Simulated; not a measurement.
# O8La4Y4, a composed functional: a self-consistent calculation at fixed positions

Program: an electronic-structure code (development build), plane waves with its own PAW datasets. The cell is a known structure type with other elements put in, at an estimated volume. It was generated, and needn't be a real material.

## Input

Lengths are in Å, energies in eV and positions fractional. Keys for the starting density, mixing and convergence are left out.

```yaml
crystal:
  lattice:
    - [6.851985, 0.0, 0.0]
    - [0.0, 6.948516, 0.0]
    - [-3.30949, 0.0, 6.100647]
  atoms:
    - { symbol: O, position: [0.4555, 0.3924, 0.2617] }
    - { symbol: O, position: [0.5445, 0.8924, 0.2383] }
    - { symbol: O, position: [0.5445, 0.6076, 0.7383] }
    - { symbol: O, position: [0.4555, 0.1076, 0.7617] }
    - { symbol: O, position: [0.9921, 0.1645, 0.1672] }
    - { symbol: O, position: [0.0079, 0.6645, 0.3328] }
    - { symbol: O, position: [0.0079, 0.8355, 0.8328] }
    - { symbol: O, position: [0.9921, 0.3355, 0.6672] }
    - { symbol: La, position: [0.2376, 0.1311, 0.9851] }
    - { symbol: La, position: [0.7624, 0.6311, 0.5149] }
    - { symbol: La, position: [0.7624, 0.8689, 0.0149] }
    - { symbol: La, position: [0.2376, 0.3689, 0.4851] }
    - { symbol: "Y", position: [0.284, 0.649, 0.052] }
    - { symbol: "Y", position: [0.716, 0.149, 0.448] }
    - { symbol: "Y", position: [0.716, 0.351, 0.948] }
    - { symbol: "Y", position: [0.284, 0.851, 0.552] }
kpoints:
  mp_grid: { grid: [3, 3, 3], shift: [0.5, 0.5, 0.0] }
magnetization:
  spin_polarized: false
scf:
  occupations: { method: methfessel_paxton, width: 0.2288 }
  lower_state_search: "off"
hamiltonian:
  pseudopotentials: { kind: paw }
  xc: { exchange: r2scan, correlation: pbe }
basis:
  ecutwfc: 500
```

## Result

- Free energy: -45064.5760 eV per cell, -2816.5360 eV per atom (its zero depends on the PAW datasets)
- Energy extrapolated to zero smearing: -45064.5784 eV per cell
- Valence electrons: 136
- k-points at the start of the run: 10
- Spin: not polarised

Electrons near each atom are the smooth valence density's integral over a sphere (radii in Å: O 0.95, La 1.40, Y 1.40). The spheres may overlap, only waves up to 11 Å⁻¹ are summed, and the values aren't ionic charges.

| Atom | Electrons |
|---|---|
| O 1 | 5.71 |
| O 2 | 5.71 |
| O 3 | 5.71 |
| O 4 | 5.71 |
| O 5 | 5.70 |
| O 6 | 5.70 |
| O 7 | 5.70 |
| O 8 | 5.70 |
| La 9 | 8.25 |
| La 10 | 8.25 |
| La 11 | 8.25 |
| La 12 | 8.25 |
| Y 13 | 9.03 |
| Y 14 | 9.03 |
| Y 15 | 9.03 |
| Y 16 | 9.03 |

Long-wave Fourier components of the smooth valence density, as its integral over the cell times exp(-iG·r), in electrons:

| h k l | d, Å | Re | Im |
|---|---|---|---|
| 1 0 0 | 6.023 | -4.04 | 0.00 |
| 0 1 1 | 4.584 | 8.13 | 0.00 |
| 0 1 -1 | 4.584 | 8.13 | 0.00 |
| 1 1 0 | 4.551 | 1.43 | 0.00 |
| 1 -1 0 | 4.551 | -1.43 | 0.00 |
| 1 1 -1 | 4.509 | -3.24 | 0.00 |
| 1 -1 -1 | 4.509 | -3.24 | 0.00 |
| 0 2 0 | 3.474 | -14.1 | 0.00 |
| 1 0 -2 | 3.468 | 15.4 | 0.00 |
| 1 1 1 | 3.145 | 17.0 | 0.00 |
| 1 -1 1 | 3.145 | 17.0 | 0.00 |
| 1 1 -2 | 3.103 | 21.6 | 0.00 |
| 1 -1 -2 | 3.103 | -21.6 | 0.00 |
| 2 1 -1 | 3.072 | 13.8 | 0.00 |

This state isn't known to be the ground state.
